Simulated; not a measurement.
# Mg2H4, a composed functional: a self-consistent calculation at fixed positions

Program: an electronic-structure code (development build), plane waves with its own PAW datasets. The cell matches entry 2310000 of the Crystallography Open Database, at 1.033 times its volume per atom.

## Input

Lengths are in Å, energies in eV and positions fractional. Keys for the starting density, mixing and convergence are left out.

```yaml
crystal:
  lattice:
    - [4.611102, 0.0, 0.0]
    - [0.0, 4.611102, 0.0]
    - [0.0, 0.0, 3.053144]
  atoms:
    - { symbol: Mg, position: [0.0, 0.0, 0.0] }
    - { symbol: Mg, position: [0.5, 0.5, 0.5] }
    - { symbol: H, position: [0.3051, 0.3051, 0.0] }
    - { symbol: H, position: [0.1949, 0.8051, 0.5] }
    - { symbol: H, position: [0.6949, 0.6949, 0.0] }
    - { symbol: H, position: [0.8051, 0.1949, 0.5] }
kpoints:
  mp_grid: { grid: [4, 4, 6], shift: [0.5, 0.5, 0.5] }
magnetization:
  spin_polarized: false
scf:
  occupations: { method: fermi_dirac }
  lower_state_search: "off"
hamiltonian:
  pseudopotentials: { kind: paw }
  xc:
    exchange: { pbe: { weight: 1.0, kappa: 0.684, mu: 0.228 } }
    correlation: pbe
basis:
  ecutwfc: 420
```

## Result

- Free energy: -3912.5156 eV per cell, -652.0859 eV per atom (its zero depends on the PAW datasets)
- Energy extrapolated to zero smearing: -3912.5156 eV per cell
- Valence electrons: 24
- k-points at the start of the run: 9
- Spin: not polarised

Electrons near each atom are the smooth valence density's integral over a sphere (radii in Å: Mg 1.40, H 0.66). The spheres may overlap, only waves up to 11 Å⁻¹ are summed, and the values aren't ionic charges.

| Atom | Electrons |
|---|---|
| Mg 1 | 8.98 |
| Mg 2 | 8.98 |
| H 3 | 0.69 |
| H 4 | 0.69 |
| H 5 | 0.69 |
| H 6 | 0.69 |

Long-wave Fourier components of the smooth valence density, as its integral over the cell times exp(-iG·r), in electrons:

| h k l | d, Å | Re | Im |
|---|---|---|---|
| 1 1 0 | 3.260 | 15.0 | 0.00 |
| 1 -1 0 | 3.260 | 15.0 | 0.00 |
| 0 1 1 | 2.546 | 12.1 | 0.00 |
| 0 1 -1 | 2.546 | 12.1 | 0.00 |
| 1 0 1 | 2.546 | 12.1 | 0.00 |
| 1 0 -1 | 2.546 | 12.1 | 0.00 |
| 0 2 0 | 2.306 | 10.7 | 0.00 |
| 2 0 0 | 2.306 | 10.7 | 0.00 |
| 1 1 1 | 2.229 | -2.10 | 0.00 |
| 1 1 -1 | 2.229 | -2.10 | 0.00 |
| 1 -1 1 | 2.229 | 2.10 | 0.00 |
| 1 -1 -1 | 2.229 | 2.10 | 0.00 |
| 1 2 0 | 2.062 | 1.27 | 0.00 |
| 1 -2 0 | 2.062 | -1.27 | 0.00 |

This state isn't known to be the ground state.
